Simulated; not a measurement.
# HfCo2Sn, PBE with spin-orbit coupling: a self-consistent calculation at fixed positions

Program: an electronic-structure code (development build), plane waves with its own PAW datasets. The cell is strained, with displaced atoms. It was generated, and needn't be a real material.

## Input

Lengths are in Å, energies in eV and positions fractional. Keys for the starting density, mixing and convergence are left out.

```yaml
crystal:
  lattice:
    - [0.005949, 3.120751, 3.129536]
    - [3.123761, 0.0049, 3.130585]
    - [3.119473, 3.117512, 0.009188]
  atoms:
    - { symbol: Hf, position: [0.005154, 0.012862, 0.030012] }
    - { symbol: Co, position: [0.256169, 0.228201, 0.285627], spin: 3, spin_axis: [0.70733, 0.70688, 0.00208] }
    - { symbol: Co, position: [0.663251, 0.770174, 0.798055], spin: 3, spin_axis: [0.70733, 0.70688, 0.00208] }
    - { symbol: Sn, position: [0.420357, 0.477351, 0.610057] }
kpoints:
  mp_grid: { grid: [5, 5, 5], shift: [0.0, 0.0, 0.0] }
magnetization:
  noncollinear: true
  spin_orbit: true
scf:
  occupations: { method: fermi_dirac }
hamiltonian:
  pseudopotentials: { kind: paw_fr }
  xc: pbe
basis:
  ecutwfc: 420
```

## Result

- Free energy: -32019.7664 eV per cell, -8004.9416 eV per atom (its zero depends on the PAW datasets)
- Energy extrapolated to zero smearing: -32019.7280 eV per cell
- Valence electrons: 74
- k-points at the start of the run: 125
- Spin: spinor wavefunctions
- Total spin moment of the cell: about (1.2, 1.2, 0.0) μB

Electrons near each atom are the smooth valence density's integral over a sphere (radii in Å: Hf 1.40, Co 1.39, Sn 1.40). The spheres may overlap, only waves up to 11 Å⁻¹ are summed, and the values aren't ionic charges. The spin moments are the program's own, under a smooth weight round each atom that overlaps its neighbours', so an atom can show some of a neighbour's spin and they needn't add up to the total.

| Atom | Electrons | Spin moment (x, y, z), μB |
|---|---|---|
| Hf 1 | 24.22 | -0.03, -0.03, 0.00 |
| Co 2 | 16.89 | 0.60, 0.60, 0.00 |
| Co 3 | 16.93 | 0.58, 0.58, 0.00 |
| Sn 4 | 12.65 | 0.01, 0.01, 0.00 |

Long-wave Fourier components of the smooth valence density, as the integral over the cell of the density times exp(-iG·r), in electrons:

| h k l | d, Å | Re | Im |
|---|---|---|---|
| 1 1 1 | 3.611 | 12.4 | -5.34 |
| 0 1 0 | 3.603 | 13.6 | -2.89 |
| 1 0 0 | 3.602 | 3.41 | -7.16 |
| 0 0 1 | 3.596 | 12.8 | 2.10 |
| 1 1 0 | 3.125 | -0.14 | -3.50 |
| 0 1 1 | 3.119 | -0.18 | -2.68 |
| 1 0 1 | 3.117 | 0.73 | -5.32 |
| 1 2 1 | 2.211 | 39.2 | -4.49 |
| 2 1 1 | 2.210 | 36.4 | 2.86 |
| 1 1 2 | 2.205 | 36.2 | -15.8 |
| 0 1 -1 | 2.204 | 37.3 | 11.2 |
| 1 0 -1 | 2.204 | 32.4 | 17.2 |
| 1 -1 0 | 2.204 | 37.2 | 7.36 |
| 2 2 1 | 1.887 | 1.48 | -8.50 |

This state isn't known to be the ground state.
